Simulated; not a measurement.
# TlLa3, r2SCAN: a self-consistent calculation at fixed positions

Program: an electronic-structure code (development build), plane waves with its own PAW datasets. The cell matches entry 1538087 of the Crystallography Open Database, at 0.999 times its volume per atom.

## Input

Lengths are in Å, energies in eV and positions fractional. Keys for the starting density, mixing and convergence are left out.

```yaml
crystal:
  lattice:
    - [5.127787, 0.0, 0.0]
    - [0.0, 5.127787, 0.0]
    - [0.0, 0.0, 5.127787]
  atoms:
    - { symbol: Tl, position: [0.0, 0.0, 0.0] }
    - { symbol: La, position: [0.0, 0.5, 0.5] }
    - { symbol: La, position: [0.5, 0.0, 0.5] }
    - { symbol: La, position: [0.5, 0.5, 0.0] }
kpoints:
  mp_grid: { grid: [4, 4, 4], shift: [0.5, 0.5, 0.5] }
magnetization:
  spin_polarized: false
scf:
  occupations: { method: fermi_dirac }
  lower_state_search: "off"
hamiltonian:
  pseudopotentials: { kind: paw }
  xc: r2scan
basis:
  ecutwfc: 500
```

## Result

- Free energy: -30253.9913 eV per cell, -7563.4978 eV per atom (its zero depends on the PAW datasets)
- Energy extrapolated to zero smearing: -30253.9094 eV per cell
- Valence electrons: 46
- k-points at the start of the run: 4
- Spin: not polarised

Electrons near each atom are the smooth valence density's integral over a sphere (radii in Å: Tl 1.40, La 1.40). The spheres may overlap, only waves up to 11 Å⁻¹ are summed, and the values aren't ionic charges.

| Atom | Electrons |
|---|---|
| Tl 1 | 11.37 |
| La 2 | 8.25 |
| La 3 | 8.25 |
| La 4 | 8.25 |

Long-wave Fourier components of the smooth valence density, as its integral over the cell times exp(-iG·r), in electrons:

| h k l | d, Å | Re | Im |
|---|---|---|---|
| 0 0 1 | 5.128 | 2.90 | 0.00 |
| 0 1 0 | 5.128 | 2.90 | 0.00 |
| 1 0 0 | 5.128 | 2.90 | 0.00 |
| 0 1 1 | 3.626 | 3.19 | 0.00 |
| 0 1 -1 | 3.626 | 3.19 | 0.00 |
| 1 0 1 | 3.626 | 3.19 | 0.00 |
| 1 0 -1 | 3.626 | 3.19 | 0.00 |
| 1 1 0 | 3.626 | 3.19 | 0.00 |
| 1 -1 0 | 3.626 | 3.19 | 0.00 |
| 1 1 1 | 2.961 | 18.3 | 0.00 |
| 1 1 -1 | 2.961 | 18.3 | 0.00 |
| 1 -1 1 | 2.961 | 18.3 | 0.00 |
| 1 -1 -1 | 2.961 | 18.3 | 0.00 |
| 0 0 2 | 2.564 | 14.3 | 0.00 |

This state isn't known to be the ground state.
